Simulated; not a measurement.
# Ce2Ta2F8, PBE: a self-consistent calculation at fixed positions

Program: an electronic-structure code (development build), plane waves with its own PAW datasets. The cell is a known structure type with other elements put in, then strained and with its atoms displaced. It was generated, and needn't be a real material.

## Input

Lengths are in Å, energies in eV and positions fractional. Keys for the starting density, mixing and convergence are left out.

```yaml
crystal:
  lattice:
    - [4.102896, -0.01483, -0.014146]
    - [2.079035, -7.776096, -0.037827]
    - [0.020348, -0.023781, -5.882308]
  atoms:
    - { symbol: Ce, position: [0.199556, 0.682191, 0.855704] }
    - { symbol: Ce, position: [0.794489, 0.338805, 0.308309] }
    - { symbol: Ta, position: [0.400275, 0.138822, 0.832723] }
    - { symbol: Ta, position: [0.55972, 0.849097, 0.252903] }
    - { symbol: F, position: [0.297917, 0.380259, 0.627982] }
    - { symbol: F, position: [0.704507, 0.620411, 0.107287] }
    - { symbol: F, position: [0.273012, 0.327319, 0.060568] }
    - { symbol: F, position: [0.646694, 0.657418, 0.560772] }
    - { symbol: F, position: [0.416558, 0.0404, 0.48128] }
    - { symbol: F, position: [0.471787, 0.938911, 0.987506] }
    - { symbol: F, position: [0.929849, 0.180117, 0.749103] }
    - { symbol: F, position: [0.074312, 0.80266, 0.257672] }
kpoints:
  mp_grid: { grid: [5, 3, 3], shift: [0.5, 0.0, 0.5] }
magnetization:
  spin_polarized: false
scf:
  occupations: { method: fermi_dirac }
  lower_state_search: "off"
hamiltonian:
  pseudopotentials: { kind: paw }
  xc: pbe
basis:
  ecutwfc: 420
```

## Result

- Free energy: -39483.0529 eV per cell, -3290.2544 eV per atom (its zero depends on the PAW datasets)
- Energy extrapolated to zero smearing: -39482.6161 eV per cell
- Valence electrons: 106
- k-points at the start of the run: 23
- Spin: not polarised

Electrons near each atom are the smooth valence density's integral over a sphere (radii in Å: Ce 1.40, Ta 1.40, F 0.96). The spheres may overlap, only waves up to 11 Å⁻¹ are summed, and the values aren't ionic charges.

| Atom | Electrons |
|---|---|
| Ce 1 | 9.39 |
| Ce 2 | 9.31 |
| Ta 3 | 11.86 |
| Ta 4 | 12.26 |
| F 5 | 6.71 |
| F 6 | 6.80 |
| F 7 | 6.77 |
| F 8 | 6.69 |
| F 9 | 6.75 |
| F 10 | 7.09 |
| F 11 | 6.77 |
| F 12 | 6.78 |

Long-wave Fourier components of the smooth valence density, as its integral over the cell times exp(-iG·r), in electrons:

| h k l | d, Å | Re | Im |
|---|---|---|---|
| 0 1 0 | 7.768 | 5.80 | 1.90 |
| 0 0 1 | 5.882 | 7.63 | -2.33 |
| 0 1 1 | 4.707 | 17.4 | 3.60 |
| 0 1 -1 | 4.672 | -13.1 | 2.11 |
| 1 1 0 | 3.974 | -20.0 | -9.34 |
| 1 0 0 | 3.960 | -19.0 | -7.09 |
| 0 2 0 | 3.884 | -15.2 | 0.24 |
| 1 1 1 | 3.306 | -12.5 | 4.80 |
| 1 0 1 | 3.292 | 12.7 | -5.95 |
| 1 1 -1 | 3.280 | 3.52 | 2.41 |
| 1 0 -1 | 3.278 | -14.2 | -7.26 |
| 0 2 1 | 3.253 | 19.9 | 1.00 |
| 0 2 -1 | 3.229 | -26.9 | -2.25 |
| 1 2 0 | 3.227 | -4.92 | -0.72 |

This state isn't known to be the ground state.
